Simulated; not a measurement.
# In6Er2, PBE: a self-consistent calculation at fixed positions

Program: an electronic-structure code (development build), plane waves with its own PAW datasets. The cell is strained, with displaced atoms. It was generated, and needn't be a real material.

## Input

Lengths are in Å, energies in eV and positions fractional. Keys for the starting density, mixing and convergence are left out.

```yaml
crystal:
  lattice:
    - [4.493408, 0.097281, -4.522349]
    - [0.101568, 4.612228, 0.004287]
    - [4.546431, 0.105854, 4.575372]
  atoms:
    - { symbol: In, position: [0.277596, 0.475404, 0.768712] }
    - { symbol: In, position: [0.712597, 0.497256, 0.244478] }
    - { symbol: In, position: [0.033009, 0.994124, 0.482175] }
    - { symbol: In, position: [0.519475, 0.919423, 0.024543] }
    - { symbol: In, position: [0.216988, 0.481483, 0.20666] }
    - { symbol: In, position: [0.717073, 0.532535, 0.737533] }
    - { symbol: Er, position: [0.965564, 0.076394, 0.006885] }
    - { symbol: Er, position: [0.476198, 0.02456, 0.497656] }
kpoints:
  mp_grid: { grid: [3, 4, 3], shift: [0.5, 0.0, 0.5] }
magnetization:
  spin_polarized: false
scf:
  occupations: { method: fermi_dirac }
  lower_state_search: "off"
hamiltonian:
  pseudopotentials: { kind: paw }
  xc: pbe
basis:
  ecutwfc: 420
```

## Result

- Free energy: -57760.5584 eV per cell, -7220.0698 eV per atom (its zero depends on the PAW datasets)
- Energy extrapolated to zero smearing: -57760.0033 eV per cell
- Valence electrons: 122
- k-points at the start of the run: 19
- Spin: not polarised

Electrons near each atom are the smooth valence density's integral over a sphere (radii in Å: In 1.40, Er 1.40). The spheres may overlap, only waves up to 11 Å⁻¹ are summed, and the values aren't ionic charges.

| Atom | Electrons |
|---|---|
| In 1 | 11.56 |
| In 2 | 11.60 |
| In 3 | 11.50 |
| In 4 | 11.64 |
| In 5 | 11.58 |
| In 6 | 11.56 |
| Er 7 | 20.12 |
| Er 8 | 20.11 |

Long-wave Fourier components of the smooth valence density, as its integral over the cell times exp(-iG·r), in electrons:

| h k l | d, Å | Re | Im |
|---|---|---|---|
| 0 0 1 | 6.447 | 3.79 | -3.84 |
| 1 0 0 | 6.373 | -4.96 | 0.21 |
| 0 1 0 | 4.609 | 12.8 | -6.76 |
| 1 0 -1 | 4.549 | 15.7 | 9.06 |
| 1 0 1 | 4.516 | 16.5 | 2.08 |
| 0 1 1 | 3.809 | -7.23 | -4.89 |
| 1 1 0 | 3.789 | -0.53 | -9.37 |
| 0 1 -1 | 3.692 | -4.58 | 1.34 |
| 1 -1 0 | 3.682 | 5.83 | 9.12 |
| 1 1 1 | 3.300 | 12.9 | -1.85 |
| 1 -1 -1 | 3.240 | 11.3 | 19.8 |
| 1 1 -1 | 3.235 | 15.2 | -2.77 |
| 0 0 2 | 3.224 | 15.1 | -5.68 |
| 2 0 0 | 3.186 | 13.9 | -1.69 |

This state isn't known to be the ground state.
